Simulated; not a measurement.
# Sr4MoMg2O12, r2SCAN: a self-consistent calculation at fixed positions

Program: an electronic-structure code (development build), plane waves with its own PAW datasets. The cell is a crystal's, with a point defect. It was generated, and needn't be a real material.

## Input

Lengths are in Å, energies in eV and positions fractional. Keys for the starting density, mixing and convergence are left out.

```yaml
crystal:
  lattice:
    - [-2.990856, 8.681749, 4.163406]
    - [5.753695, -0.041546, -0.07626]
    - [2.908537, 2.834082, -4.097472]
  atoms:
    - { symbol: Sr, position: [0.123394, 0.749464, 0.628766] }
    - { symbol: Sr, position: [0.622623, 0.748333, 0.127282] }
    - { symbol: Sr, position: [0.378029, 0.248118, 0.876829] }
    - { symbol: Sr, position: [0.877329, 0.248395, 0.374227] }
    - { symbol: Mo, position: [0.498303, 0.997118, 0.505824] }
    - { symbol: Mg, position: [0.25306, 0.502861, 0.253865] }
    - { symbol: Mg, position: [0.753673, 0.496174, 0.74901] }
    - { symbol: O, position: [0.124899, 0.23147, 0.635761] }
    - { symbol: O, position: [0.624415, 0.22661, 0.131938] }
    - { symbol: O, position: [0.373566, 0.767553, 0.864947] }
    - { symbol: O, position: [0.8727, 0.766038, 0.365264] }
    - { symbol: O, position: [0.106131, 0.26956, 0.116201] }
    - { symbol: O, position: [0.600692, 0.262665, 0.619202] }
    - { symbol: O, position: [0.395068, 0.732696, 0.385212] }
    - { symbol: O, position: [0.895037, 0.73282, 0.886188] }
    - { symbol: O, position: [0.135793, 0.788138, 0.12049] }
    - { symbol: O, position: [0.635127, 0.783128, 0.617553] }
    - { symbol: O, position: [0.364454, 0.215133, 0.379355] }
    - { symbol: O, position: [0.863024, 0.211214, 0.87009] }
kpoints:
  mp_grid: { grid: [2, 4, 4], shift: [0.5, 0.5, 0.5] }
magnetization:
  spin_polarized: false
scf:
  occupations: { method: fermi_dirac, width: 0.0923 }
  lower_state_search: "off"
hamiltonian:
  pseudopotentials: { kind: paw }
  xc: r2scan
basis:
  ecutwfc: 500
```

## Result

- Free energy: -29869.1701 eV per cell, -1572.0616 eV per atom (its zero depends on the PAW datasets)
- Energy extrapolated to zero smearing: -29868.8763 eV per cell
- Valence electrons: 146
- k-points at the start of the run: 16
- Spin: not polarised

Electrons near each atom are the smooth valence density's integral over a sphere (radii in Å: Sr 1.40, Mo 1.40, Mg 1.40, O 0.95). The spheres may overlap, only waves up to 11 Å⁻¹ are summed, and the values aren't ionic charges.

| Atom | Electrons |
|---|---|
| Sr 1 | 7.94 |
| Sr 2 | 7.96 |
| Sr 3 | 7.96 |
| Sr 4 | 7.94 |
| Mo 5 | 13.07 |
| Mg 6 | 9.61 |
| Mg 7 | 9.60 |
| O 8 | 5.38 |
| O 9 | 5.66 |
| O 10 | 5.69 |
| O 11 | 5.40 |
| O 12 | 5.38 |
| O 13 | 5.70 |
| O 14 | 5.70 |
| O 15 | 5.38 |
| O 16 | 5.38 |
| O 17 | 5.67 |
| O 18 | 5.68 |
| O 19 | 5.40 |

Long-wave Fourier components of the smooth valence density, as its integral over the cell times exp(-iG·r), in electrons:

| h k l | d, Å | Re | Im |
|---|---|---|---|
| 1 0 0 | 9.455 | -13.0 | -0.26 |
| 0 1 1 | 4.907 | -9.52 | 0.29 |
| 1 -1 0 | 4.892 | -10.9 | 0.14 |
| 0 0 1 | 4.892 | -10.8 | 0.63 |
| 1 -1 -1 | 4.758 | -9.15 | 0.45 |
| 2 0 0 | 4.728 | -2.94 | 0.97 |
| 1 0 1 | 4.677 | -2.09 | 0.22 |
| 0 1 0 | 4.643 | -0.98 | 0.16 |
| 2 -1 0 | 4.098 | 20.0 | -0.25 |
| 1 0 -1 | 4.075 | 21.4 | -0.07 |
| 1 1 1 | 4.041 | 20.7 | 0.66 |
| 2 -1 -1 | 3.801 | -8.72 | -0.51 |
| 2 0 1 | 3.727 | -8.82 | -0.03 |
| 1 1 0 | 3.692 | -8.70 | 0.03 |

This state isn't known to be the ground state.
